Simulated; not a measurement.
# AgNMn3C, a composed functional: a self-consistent calculation at fixed positions

Program: an electronic-structure code (development build), plane waves with its own PAW datasets. The cell is a crystal's, with a point defect. It was generated, and needn't be a real material.

## Input

Lengths are in Å, energies in eV and positions fractional. Keys for the starting density, mixing and convergence are left out.

```yaml
crystal:
  lattice:
    - [4.156688, -0.000568, 0.019782]
    - [-0.000568, 4.293396, -0.07627]
    - [0.019782, -0.07627, 4.095741]
  atoms:
    - { symbol: Ag, position: [0.003002, 0.001449, 0.992331] }
    - { symbol: "N", position: [0.495656, 0.501038, 0.493014] }
    - { symbol: Mn, position: [0.997409, 0.508768, 0.509835], spin: 4.5 }
    - { symbol: Mn, position: [0.509031, 0.999419, 0.496624], spin: 4.5 }
    - { symbol: Mn, position: [0.493889, 0.502057, 0.000301], spin: 4.5 }
    - { symbol: C, position: [0.029523, 0.985067, 0.467691] }
kpoints:
  mp_grid: { grid: [3, 3, 3], shift: [0, 0, 0] }
magnetization:
  spin_polarized: true
scf:
  occupations: { method: fermi_dirac }
hamiltonian:
  pseudopotentials: { kind: paw }
  xc:
    exchange: hjs_pbesol
    correlation: pbesol
    exx: { coeff: 0.266, omega: 0.231 }
total_charge: 2
basis:
  ecutwfc: 420
```

## Result

The hybrid ran on the mesh above. Its free energy and density were then corrected to a 4×4×5 mesh, by adding the change that a PBEsol run showed between the two meshes.

- Free energy: -19833.8161 eV per cell, -3305.6360 eV per atom (its zero depends on the PAW datasets)
- Valence electrons: 71
- k-points at the start of the run: 14
- Spin: collinear
- Total spin moment of the cell: about 2.8 μB

Electrons near each atom are the smooth valence density's integral over a sphere (radii in Å: Ag 1.40, N 1.02, Mn 1.40, C 1.06). The spheres may overlap, only waves up to 11 Å⁻¹ are summed, and the values aren't ionic charges. The spin moments are the program's own, from other spheres that don't overlap.

| Atom | Electrons | Spin moment, μB |
|---|---|---|
| Ag 1 | 18.29 | -0.09 |
| N 2 | 4.85 | -0.13 |
| Mn 3 | 14.31 | 3.55 |
| Mn 4 | 14.33 | 3.48 |
| Mn 5 | 14.02 | -3.81 |
| C 6 | 3.80 | -0.54 |

Long-wave Fourier components of the smooth valence density, as its integral over the cell times exp(-iG·r), in electrons:

| h k l | d, Å | Re | Im |
|---|---|---|---|
| 0 1 0 | 4.291 | 2.11 | 1.06 |
| 1 0 0 | 4.157 | 2.01 | -0.56 |
| 0 0 1 | 4.094 | -4.07 | 0.39 |
| 0 1 -1 | 3.017 | 3.39 | -0.28 |
| 1 -1 0 | 2.986 | 8.02 | -0.27 |
| 1 1 0 | 2.986 | 8.09 | 0.71 |
| 1 0 1 | 2.931 | 3.30 | 0.31 |
| 0 1 1 | 2.910 | 3.29 | -1.36 |
| 1 0 -1 | 2.903 | 3.42 | -1.98 |
| 1 -1 1 | 2.450 | 32.9 | 0.53 |
| 1 1 -1 | 2.434 | 32.7 | -0.43 |
| 1 1 1 | 2.391 | 32.3 | -1.11 |
| 1 -1 -1 | 2.376 | 32.2 | 1.15 |
| 0 2 0 | 2.146 | 36.7 | -0.96 |

This state isn't known to be the ground state.
